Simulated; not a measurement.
# N2Ti2I2, PBE +U: a self-consistent calculation at fixed positions

Program: an electronic-structure code (development build), plane waves with its own PAW datasets. The cell matches entry 1537488 of the Crystallography Open Database, at 1.027 times its volume per atom.

## Input

Lengths are in Å, energies in eV and positions fractional. Keys for the starting density, mixing and convergence are left out.

```yaml
crystal:
  lattice:
    - [3.97606523, 0.0, 0.0]
    - [0.0, 3.54627488, 0.0]
    - [0.0, 0.0, 9.03467753]
  atoms:
    - { symbol: "N", position: [0.0, 0.0, 0.97] }
    - { symbol: "N", position: [0.5, 0.5, 0.03] }
    - { symbol: Ti, position: [0.0, 0.5, 0.08], spin: 1, spin_axis: [0.55462, -0.56493, -0.61094] }
    - { symbol: Ti, position: [0.5, 0.0, 0.92], spin: 1, spin_axis: [0.45265, 0.88249, 0.12776] }
    - { symbol: I, position: [0.0, 0.0, 0.315] }
    - { symbol: I, position: [0.5, 0.5, 0.685] }
kpoints:
  mp_grid: { grid: [5, 5, 2], shift: [0.5, 0.5, 0.0] }
magnetization:
  noncollinear: true
  spin_orbit: false
scf:
  occupations: { method: fermi_dirac }
hamiltonian:
  pseudopotentials: { kind: paw }
  xc: pbe
  hubbard:
    projectors: all-electron-ortho-atomic
    sites: [{ species: Ti, l: d, u_eff: 1.34 }]
total_charge: -1
basis:
  ecutwfc: 420
```

## Result

- Free energy: -20787.8846 eV per cell, -3464.6474 eV per atom (its zero depends on the PAW datasets)
- Energy extrapolated to zero smearing: -20787.8369 eV per cell
- Valence electrons: 69
- k-points at the start of the run: 50
- Spin: spinor wavefunctions
- Total spin moment of the cell: about (0.7, 0.2, -0.3) μB

Electrons near each atom are the smooth valence density's integral over a sphere (radii in Å: N 1.02, Ti 1.40, I 1.40). The spheres may overlap, only waves up to 11 Å⁻¹ are summed, and the values aren't ionic charges. The spin moments are the program's own, under a smooth weight round each atom that overlaps its neighbours', so an atom can show some of a neighbour's spin and they needn't add up to the total.

| Atom | Electrons | Spin moment (x, y, z), μB |
|---|---|---|
| N 1 | 5.02 | 0.01, 0.01, -0.01 |
| N 2 | 5.02 | 0.01, 0.01, -0.01 |
| Ti 3 | 11.56 | 0.31, 0.10, -0.15 |
| Ti 4 | 11.56 | 0.31, 0.10, -0.15 |
| I 5 | 15.28 | 0.00, 0.00, 0.00 |
| I 6 | 15.28 | 0.00, 0.00, 0.00 |

Eigenvalues of the Hubbard occupation matrices (spin and orbital together):

- Ti 3 3d: 0.16 0.17 0.20 0.23 0.26 0.27 0.29 0.33 0.34 0.47
- Ti 4 3d: 0.16 0.17 0.20 0.23 0.26 0.27 0.29 0.33 0.34 0.47

Long-wave Fourier components of the smooth valence density, as its integral over the cell times exp(-iG·r), in electrons:

| h k l | d, Å | Re | Im |
|---|---|---|---|
| 0 0 1 | 9.035 | 16.5 | 0.00 |
| 0 0 2 | 4.517 | -0.11 | 0.00 |
| 1 0 1 | 3.639 | 0.00 | -28.0 |
| 1 0 -1 | 3.639 | 0.00 | 28.0 |
| 0 1 1 | 3.301 | 0.00 | -11.3 |
| 0 1 -1 | 3.301 | 0.00 | 11.3 |
| 0 0 3 | 3.012 | 26.1 | 0.00 |
| 1 0 2 | 2.985 | 0.00 | 5.05 |
| 1 0 -2 | 2.985 | 0.00 | -5.05 |
| 0 1 2 | 2.789 | 0.00 | 27.8 |
| 0 1 -2 | 2.789 | 0.00 | -27.8 |
| 1 1 0 | 2.647 | 11.2 | 0.00 |
| 1 -1 0 | 2.647 | 11.2 | 0.00 |
| 1 1 1 | 2.540 | -12.0 | 0.00 |

This state isn't known to be the ground state.
